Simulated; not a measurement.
# SbNaF6, PBE0: a self-consistent calculation at fixed positions

Program: an electronic-structure code (development build), plane waves with its own PAW datasets. The cell is strained, with displaced atoms. It was generated, and needn't be a real material.

## Input

Lengths are in Å, energies in eV and positions fractional. Keys for the starting density, mixing and convergence are left out.

```yaml
crystal:
  lattice:
    - [0.037103, 4.130491, 4.059186]
    - [4.05662, 0.054792, 4.041496]
    - [4.104953, 4.161136, 0.006459]
  atoms:
    - { symbol: Sb, position: [0.994712, 0.994528, 0.001051] }
    - { symbol: Na, position: [0.499341, 0.507111, 0.509033] }
    - { symbol: F, position: [0.763498, 0.226783, 0.232356] }
    - { symbol: F, position: [0.228857, 0.773744, 0.220851] }
    - { symbol: F, position: [0.229717, 0.782047, 0.775937] }
    - { symbol: F, position: [0.777617, 0.22461, 0.772385] }
    - { symbol: F, position: [0.237237, 0.216934, 0.774242] }
    - { symbol: F, position: [0.774443, 0.765315, 0.232715] }
kpoints:
  mp_grid: { grid: [2, 2, 2], shift: [0, 0, 0] }
magnetization:
  spin_polarized: false
scf:
  occupations: { method: fermi_dirac, width: 0.0691 }
hamiltonian:
  pseudopotentials: { kind: paw }
  xc: pbe0
basis:
  ecutwfc: 420
```

## Result

The hybrid ran on the mesh above. Its free energy and density were then corrected to a 4×4×4 mesh, by adding the change that a PBE run showed between the two meshes.

- Free energy: -12827.4102 eV per cell, -1603.4263 eV per atom (its zero depends on the PAW datasets)
- Valence electrons: 66
- k-points at the start of the run: 8
- Spin: not polarised

Electrons near each atom are the smooth valence density's integral over a sphere (radii in Å: Sb 1.40, Na 1.40, F 0.96). The spheres may overlap, only waves up to 11 Å⁻¹ are summed, and the values aren't ionic charges.

| Atom | Electrons |
|---|---|
| Sb 1 | 14.94 |
| Na 2 | 8.45 |
| F 3 | 6.79 |
| F 4 | 6.81 |
| F 5 | 6.87 |
| F 6 | 6.82 |
| F 7 | 6.80 |
| F 8 | 6.84 |

Long-wave Fourier components of the smooth valence density, as its integral over the cell times exp(-iG·r), in electrons:

| h k l | d, Å | Re | Im |
|---|---|---|---|
| 1 1 1 | 4.743 | 10.1 | 1.27 |
| 0 0 1 | 4.734 | 9.09 | 0.31 |
| 1 0 0 | 4.687 | 8.35 | 0.24 |
| 0 1 0 | 4.660 | 9.66 | 0.75 |
| 1 0 1 | 4.118 | 30.9 | -0.92 |
| 0 1 1 | 4.062 | 30.7 | 0.93 |
| 1 1 0 | 4.047 | 30.5 | -0.10 |
| 1 1 2 | 2.922 | 5.30 | -0.51 |
| 2 1 1 | 2.895 | 4.92 | 0.62 |
| 0 1 -1 | 2.878 | 5.12 | -0.23 |
| 1 0 -1 | 2.871 | 4.74 | -0.05 |
| 1 2 1 | 2.863 | 5.27 | 0.05 |
| 1 -1 0 | 2.862 | 5.01 | -0.93 |
| 2 1 2 | 2.494 | 0.37 | 1.41 |

This state isn't known to be the ground state.
